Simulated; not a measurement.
# Lu2As2Hg2O2N, r2SCAN: a self-consistent calculation at fixed positions

Program: an electronic-structure code (development build), plane waves with its own PAW datasets. The cell is a crystal's, with a point defect. It was generated, and needn't be a real material.

## Input

Lengths are in Å, energies in eV and positions fractional. Keys for the starting density, mixing and convergence are left out.

```yaml
crystal:
  lattice:
    - [4.153586, -0.019965, 0.098374]
    - [-0.019965, 4.240727, 0.03597]
    - [0.215297, 0.078721, 8.957638]
  atoms:
    - { symbol: Lu, position: [0.263299, 0.239374, 0.124727] }
    - { symbol: Lu, position: [0.758405, 0.746433, 0.877443] }
    - { symbol: As, position: [0.259707, 0.269391, 0.685595] }
    - { symbol: As, position: [0.779756, 0.73318, 0.306213] }
    - { symbol: Hg, position: [0.760473, 0.24422, 0.489188] }
    - { symbol: Hg, position: [0.241299, 0.737131, 0.489676] }
    - { symbol: O, position: [0.725778, 0.244782, 0.999036] }
    - { symbol: O, position: [0.202185, 0.749657, 0.008938] }
    - { symbol: "N", position: [0.312467, 0.330345, 0.371315] }
kpoints:
  mp_grid: { grid: [4, 4, 2], shift: [0.0, 0.0, 0.5] }
magnetization:
  spin_polarized: false
scf:
  occupations: { method: fermi_dirac }
  lower_state_search: "off"
hamiltonian:
  pseudopotentials: { kind: paw }
  xc: r2scan
total_charge: 2
basis:
  ecutwfc: 500
```

## Result

- Free energy: -68422.6088 eV per cell, -7602.5121 eV per atom (its zero depends on the PAW datasets)
- Energy extrapolated to zero smearing: -68422.5480 eV per cell
- Valence electrons: 135
- k-points at the start of the run: 16
- Spin: not polarised

Electrons near each atom are the smooth valence density's integral over a sphere (radii in Å: Lu 1.40, As 1.40, Hg 1.40, O 0.95, N 1.02). The spheres may overlap, only waves up to 11 Å⁻¹ are summed, and the values aren't ionic charges.

| Atom | Electrons |
|---|---|
| Lu 1 | 22.75 |
| Lu 2 | 22.57 |
| As 3 | 13.77 |
| As 4 | 13.83 |
| Hg 5 | 18.71 |
| Hg 6 | 18.79 |
| O 7 | 5.62 |
| O 8 | 5.60 |
| N 9 | 4.68 |

Long-wave Fourier components of the smooth valence density, as its integral over the cell times exp(-iG·r), in electrons:

| h k l | d, Å | Re | Im |
|---|---|---|---|
| 0 0 1 | 8.949 | -5.81 | -6.79 |
| 0 0 2 | 4.474 | 25.2 | 6.85 |
| 0 1 0 | 4.240 | -4.32 | -3.73 |
| 1 0 0 | 4.150 | 1.94 | -3.83 |
| 0 1 1 | 3.858 | -4.47 | 3.22 |
| 1 0 1 | 3.835 | -9.69 | 3.58 |
| 0 1 -1 | 3.806 | 11.8 | 3.01 |
| 1 0 -1 | 3.698 | 7.87 | 3.30 |
| 1 0 2 | 3.118 | -45.0 | 3.11 |
| 0 1 2 | 3.105 | -43.8 | -3.10 |
| 0 1 -2 | 3.051 | 46.1 | 2.96 |
| 0 0 3 | 2.983 | -18.3 | -5.77 |
| 1 -1 0 | 2.981 | 23.1 | -6.06 |
| 1 0 -2 | 2.973 | 46.4 | -2.45 |

This state isn't known to be the ground state.
